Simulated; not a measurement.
# Li2ReAu, PBE: a self-consistent calculation at fixed positions

Program: an electronic-structure code (development build), plane waves with its own PAW datasets. The cell is a known structure type with other elements put in, then strained and with its atoms displaced. It was generated, and needn't be a real material.

## Input

Lengths are in Å, energies in eV and positions fractional. Keys for the starting density, mixing and convergence are left out.

```yaml
crystal:
  lattice:
    - [0.037529, 3.13515, 3.123937]
    - [3.102455, 0.033266, 3.1282]
    - [3.073847, 3.110804, 0.061874]
  atoms:
    - { symbol: Li, position: [0.254655, 0.247834, 0.269128] }
    - { symbol: Li, position: [0.531898, 0.456534, 0.521733] }
    - { symbol: Re, position: [0.001404, 0.019856, 0.984252] }
    - { symbol: Au, position: [0.692015, 0.807482, 0.79129] }
kpoints:
  mp_grid: { grid: [5, 5, 5], shift: [0.5, 0.0, 0.5] }
magnetization:
  spin_polarized: false
scf:
  occupations: { method: gaussian, width: 0.0768 }
  lower_state_search: "off"
hamiltonian:
  pseudopotentials: { kind: paw }
  xc: pbe
basis:
  ecutwfc: 420
```

## Result

- Free energy: -24424.3588 eV per cell, -6106.0897 eV per atom (its zero depends on the PAW datasets)
- Energy extrapolated to zero smearing: -24424.3446 eV per cell
- Valence electrons: 40
- k-points at the start of the run: 63
- Spin: not polarised

Electrons near each atom are the smooth valence density's integral over a sphere (radii in Å: Li 1.40, Re 1.40, Au 1.40). The spheres may overlap, only waves up to 11 Å⁻¹ are summed, and the values aren't ionic charges.

| Atom | Electrons |
|---|---|
| Li 1 | 3.10 |
| Li 2 | 3.18 |
| Re 3 | 13.52 |
| Au 4 | 18.09 |

Long-wave Fourier components of the smooth valence density, as its integral over the cell times exp(-iG·r), in electrons:

| h k l | d, Å | Re | Im |
|---|---|---|---|
| 1 1 1 | 3.619 | 4.52 | -11.1 |
| 0 1 0 | 3.568 | 12.3 | 8.60 |
| 1 0 0 | 3.561 | 2.78 | 10.7 |
| 0 0 1 | 3.524 | 10.5 | 12.0 |
| 1 0 1 | 3.106 | -3.55 | -0.84 |
| 1 1 0 | 3.094 | -3.57 | -1.01 |
| 0 1 1 | 3.069 | -1.24 | 7.22 |
| 2 1 1 | 2.213 | 16.7 | -0.02 |
| 1 2 1 | 2.203 | 15.0 | -5.42 |
| 1 1 2 | 2.186 | 15.3 | -4.33 |
| 1 -1 0 | 2.180 | 14.2 | 5.15 |
| 0 1 -1 | 2.172 | 16.0 | -1.15 |
| 1 0 -1 | 2.156 | 14.6 | 4.07 |
| 2 2 1 | 1.886 | 3.95 | 3.93 |

This state isn't known to be the ground state.
